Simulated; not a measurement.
# Tl3Y3Mg3, PBE: a self-consistent calculation at fixed positions

Program: an electronic-structure code (development build), plane waves with its own PAW datasets. The cell is strained, with displaced atoms. It was generated, and needn't be a real material.

## Input

Lengths are in Å, energies in eV and positions fractional. Keys for the starting density, mixing and convergence are left out.

```yaml
crystal:
  lattice:
    - [3.861498, 6.60011, 0.013969]
    - [-3.78525, 6.556088, -0.015043]
    - [0.017776, -0.00038, 4.655671]
  atoms:
    - { symbol: Tl, position: [0.370616, 0.34979, 0.391189] }
    - { symbol: Tl, position: [0.651393, 0.676443, 0.452601] }
    - { symbol: "Y", position: [0.588909, 0.456035, 0.001836] }
    - { symbol: "Y", position: [0.438033, 0.973551, 0.046866] }
    - { symbol: "Y", position: [0.988273, 0.542826, 0.032634] }
    - { symbol: Tl, position: [0.012428, 0.008521, 0.969928] }
    - { symbol: Mg, position: [0.201279, 0.746002, 0.46751] }
    - { symbol: Mg, position: [0.785461, 0.972509, 0.488868] }
    - { symbol: Mg, position: [0.042332, 0.248144, 0.399522] }
kpoints:
  mp_grid: { grid: [3, 3, 4], shift: [0.5, 0.0, 0.0] }
magnetization:
  spin_polarized: false
scf:
  occupations: { method: fermi_dirac }
  lower_state_search: "off"
hamiltonian:
  pseudopotentials: { kind: paw }
  xc: pbe
basis:
  ecutwfc: 420
```

## Result

- Free energy: -51650.4263 eV per cell, -5738.9363 eV per atom (its zero depends on the PAW datasets)
- Energy extrapolated to zero smearing: -51650.3841 eV per cell
- Valence electrons: 102
- k-points at the start of the run: 19
- Spin: not polarised

Electrons near each atom are the smooth valence density's integral over a sphere (radii in Å: Tl 1.40, Y 1.40, Mg 1.40). The spheres may overlap, only waves up to 11 Å⁻¹ are summed, and the values aren't ionic charges.

| Atom | Electrons |
|---|---|
| Tl 1 | 11.54 |
| Tl 2 | 11.60 |
| Y 3 | 8.89 |
| Y 4 | 8.87 |
| Y 5 | 8.88 |
| Tl 6 | 11.45 |
| Mg 7 | 9.02 |
| Mg 8 | 8.93 |
| Mg 9 | 9.04 |

Long-wave Fourier components of the smooth valence density, as the integral over the cell of the density times exp(-iG·r), in electrons:

| h k l | d, Å | Re | Im |
|---|---|---|---|
| 1 0 0 | 6.644 | 3.35 | -0.03 |
| 0 1 0 | 6.578 | -0.17 | 3.37 |
| 1 1 0 | 6.578 | 2.58 | -2.70 |
| 0 0 1 | 4.656 | -8.10 | -18.5 |
| 1 0 1 | 3.824 | -1.83 | 2.72 |
| 1 -1 0 | 3.823 | 15.3 | 3.98 |
| 2 1 0 | 3.823 | 10.5 | -5.22 |
| 0 1 -1 | 3.812 | 6.54 | -9.07 |
| 1 0 -1 | 3.801 | 7.28 | -1.84 |
| 1 1 -1 | 3.800 | 3.00 | -14.9 |
| 1 1 1 | 3.800 | 1.26 | -2.19 |
| 0 1 1 | 3.788 | -2.20 | 0.76 |
| 1 2 0 | 3.785 | 8.06 | 4.24 |
| 2 0 0 | 3.322 | 10.6 | -5.94 |

This state isn't known to be the ground state.
